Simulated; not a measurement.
# CB2LiNi2, a composed functional: a self-consistent calculation at fixed positions

Program: an electronic-structure code (development build), plane waves with its own PAW datasets. The cell is a known structure type with other elements put in, at an estimated volume. It was generated, and needn't be a real material.

## Input

Lengths are in Å, energies in eV and positions fractional. Keys for the starting density, mixing and convergence are left out.

```yaml
crystal:
  lattice:
    - [0.0, 3.241354, 0.0]
    - [3.241354, 0.0, 0.0]
    - [1.620677, 1.620677, -4.773276]
  atoms:
    - { symbol: C, position: [0.0, 0.0, 0.0] }
    - { symbol: B, position: [0.1425, 0.1425, 0.715] }
    - { symbol: B, position: [0.8575, 0.8575, 0.285] }
    - { symbol: Li, position: [0.5, 0.5, 0.0] }
    - { symbol: Ni, position: [0.75, 0.25, 0.5] }
    - { symbol: Ni, position: [0.25, 0.75, 0.5] }
kpoints:
  mp_grid: { grid: [6, 6, 4], shift: [0.0, 0.0, 0.5] }
magnetization:
  spin_polarized: false
scf:
  occupations: { method: fermi_dirac, width: 0.1397 }
  lower_state_search: "off"
hamiltonian:
  pseudopotentials: { kind: paw }
  xc: { exchange: { rpw86: 0.33, pbe: 0.67 }, correlation: pbe }
basis:
  ecutwfc: 420
```

## Result

- Free energy: -12467.3615 eV per cell, -2077.8936 eV per atom (its zero depends on the PAW datasets)
- Energy extrapolated to zero smearing: -12467.2994 eV per cell
- Valence electrons: 49
- k-points at the start of the run: 42
- Spin: not polarised

Electrons near each atom are the smooth valence density's integral over a sphere (radii in Å: C 1.06, B 1.15, Li 1.40, Ni 1.38). The spheres may overlap, only waves up to 11 Å⁻¹ are summed, and the values aren't ionic charges.

| Atom | Electrons |
|---|---|
| C 1 | 4.47 |
| B 2 | 4.12 |
| B 3 | 4.12 |
| Li 4 | 2.98 |
| Ni 5 | 18.86 |
| Ni 6 | 18.86 |

Long-wave Fourier components of the smooth valence density, as its integral over the cell times exp(-iG·r), in electrons:

| h k l | d, Å | Re | Im |
|---|---|---|---|
| 0 0 1 | 4.773 | -27.2 | 0.00 |
| 0 1 0 | 3.069 | 2.47 | 0.00 |
| 0 1 1 | 3.069 | 2.47 | 0.00 |
| 1 0 0 | 3.069 | 2.47 | 0.00 |
| 1 0 1 | 3.069 | 2.47 | 0.00 |
| 0 0 2 | 2.387 | 25.7 | 0.00 |
| 1 1 1 | 2.292 | -18.2 | 0.00 |
| 1 -1 0 | 2.292 | -18.2 | 0.00 |
| 0 1 2 | 2.271 | -1.43 | 0.00 |
| 0 1 -1 | 2.271 | -1.43 | 0.00 |
| 1 0 2 | 2.271 | -1.43 | 0.00 |
| 1 0 -1 | 2.271 | -1.43 | 0.00 |
| 1 1 0 | 2.066 | 24.1 | 0.00 |
| 1 1 2 | 2.066 | 24.1 | 0.00 |

This state isn't known to be the ground state.
